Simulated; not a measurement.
# Ca4Au2As4, a composed functional: a self-consistent calculation at fixed positions

Program: an electronic-structure code (development build), plane waves with its own PAW datasets. The cell is a known structure type with other elements put in, at an estimated volume. It was generated, and needn't be a real material.

## Input

Lengths are in Å, energies in eV and positions fractional. Keys for the starting density, mixing and convergence are left out.

```yaml
crystal:
  lattice:
    - [4.224153, 0.0, 0.0]
    - [2.112077, -8.076958, 0.0]
    - [0.0, 0.0, -6.989333]
  atoms:
    - { symbol: Ca, position: [0.30024, 0.39952, 0.4339] }
    - { symbol: Ca, position: [0.69976, 0.60048, 0.9339] }
    - { symbol: Ca, position: [0.46813, 0.06374, 0.77097] }
    - { symbol: Ca, position: [0.53187, 0.93626, 0.27097] }
    - { symbol: Au, position: [0.09918, 0.80164, 0.60716] }
    - { symbol: Au, position: [0.90082, 0.19836, 0.10716] }
    - { symbol: As, position: [0.06407, 0.87186, 0.98353] }
    - { symbol: As, position: [0.93593, 0.12814, 0.48353] }
    - { symbol: As, position: [0.32003, 0.35994, 0.99999] }
    - { symbol: As, position: [0.67997, 0.64006, 0.49999] }
kpoints:
  mp_grid: { grid: [5, 3, 3], shift: [0.5, 0.0, 0.5] }
magnetization:
  spin_polarized: false
scf:
  occupations: { method: fermi_dirac }
  lower_state_search: "off"
hamiltonian:
  pseudopotentials: { kind: paw }
  xc:
    exchange: { pbe: { weight: 1.0, kappa: 0.477, mu: 0.2012 } }
    correlation: lda
basis:
  ecutwfc: 420
```

## Result

- Free energy: -53231.0343 eV per cell, -5323.1034 eV per atom (its zero depends on the PAW datasets)
- Energy extrapolated to zero smearing: -53230.9471 eV per cell
- Valence electrons: 138
- k-points at the start of the run: 16
- Spin: not polarised

Electrons near each atom are the smooth valence density's integral over a sphere (radii in Å: Ca 1.40, Au 1.40, As 1.40). The spheres may overlap, only waves up to 11 Å⁻¹ are summed, and the values aren't ionic charges.

| Atom | Electrons |
|---|---|
| Ca 1 | 8.45 |
| Ca 2 | 8.45 |
| Ca 3 | 8.53 |
| Ca 4 | 8.53 |
| Au 5 | 17.93 |
| Au 6 | 17.93 |
| As 7 | 14.16 |
| As 8 | 14.16 |
| As 9 | 14.18 |
| As 10 | 14.18 |

Long-wave Fourier components of the smooth valence density, as its integral over the cell times exp(-iG·r), in electrons:

| h k l | d, Å | Re | Im |
|---|---|---|---|
| 0 1 0 | 8.077 | 14.9 | 0.00 |
| 0 1 1 | 5.285 | -18.6 | -17.5 |
| 0 1 -1 | 5.285 | 18.6 | -17.5 |
| 1 0 0 | 4.087 | 17.4 | 0.00 |
| 1 1 0 | 4.087 | 17.4 | 0.00 |
| 0 2 0 | 4.038 | -14.5 | 0.00 |
| 1 0 1 | 3.528 | 8.19 | -6.16 |
| 1 0 -1 | 3.528 | -8.19 | -6.16 |
| 1 1 1 | 3.528 | -8.19 | 6.16 |
| 1 1 -1 | 3.528 | 8.19 | 6.16 |
| 0 2 1 | 3.497 | 1.63 | 19.3 |
| 0 2 -1 | 3.497 | -1.63 | 19.3 |
| 0 0 2 | 3.495 | 46.1 | -8.53 |
| 1 2 0 | 3.324 | 20.8 | 0.00 |

This state isn't known to be the ground state.
